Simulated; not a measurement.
# RuAl, r2SCAN: a self-consistent calculation at fixed positions

Program: an electronic-structure code (development build), plane waves with its own PAW datasets. The cell is strained, with displaced atoms. It was generated, and needn't be a real material.

## Input

Lengths are in Å, energies in eV and positions fractional. Keys for the starting density, mixing and convergence are left out.

```yaml
crystal:
  lattice:
    - [2.959867, 0.025268, 0.014646]
    - [0.025268, 3.063788, -0.035886]
    - [0.014646, -0.035886, 2.904138]
  atoms:
    - { symbol: Ru, position: [0.516875, 0.517225, 0.506629] }
    - { symbol: Al, position: [0.991348, 0.987681, 0.989754] }
kpoints:
  mp_grid: { grid: [6, 6, 6], shift: [0.5, 0.5, 0.5] }
magnetization:
  spin_polarized: false
scf:
  occupations: { method: fermi_dirac }
  lower_state_search: "off"
hamiltonian:
  pseudopotentials: { kind: paw }
  xc: r2scan
basis:
  ecutwfc: 500
```

## Result

- Free energy: -6432.4766 eV per cell, -3216.2383 eV per atom (its zero depends on the PAW datasets)
- Energy extrapolated to zero smearing: -6432.4540 eV per cell
- Valence electrons: 19
- k-points at the start of the run: 108
- Spin: not polarised

Electrons near each atom are the smooth valence density's integral over a sphere (radii in Å: Ru 1.40, Al 1.40). The spheres may overlap, only waves up to 11 Å⁻¹ are summed, and the values aren't ionic charges.

| Atom | Electrons |
|---|---|
| Ru 1 | 15.47 |
| Al 2 | 2.74 |

Long-wave Fourier components of the smooth valence density, as its integral over the cell times exp(-iG·r), in electrons:

| h k l | d, Å | Re | Im |
|---|---|---|---|
| 0 1 0 | 3.063 | -9.25 | 1.14 |
| 1 0 0 | 2.959 | -9.03 | 1.06 |
| 0 0 1 | 2.903 | -8.94 | 0.44 |
| 1 1 0 | 2.147 | 6.21 | -1.37 |
| 0 1 -1 | 2.133 | 6.28 | -0.42 |
| 1 -1 0 | 2.110 | 6.17 | 0.02 |
| 1 0 1 | 2.083 | 5.97 | -0.91 |
| 0 1 1 | 2.082 | 5.94 | -0.92 |
| 1 0 -1 | 2.062 | 5.90 | -0.39 |
| 1 1 -1 | 1.734 | -4.54 | 0.75 |
| 1 -1 1 | 1.727 | -4.57 | 0.17 |
| 1 1 1 | 1.718 | -4.38 | 1.06 |
| 1 -1 -1 | 1.688 | -4.35 | -0.17 |
| 0 2 0 | 1.531 | 2.99 | -0.70 |

This state isn't known to be the ground state.
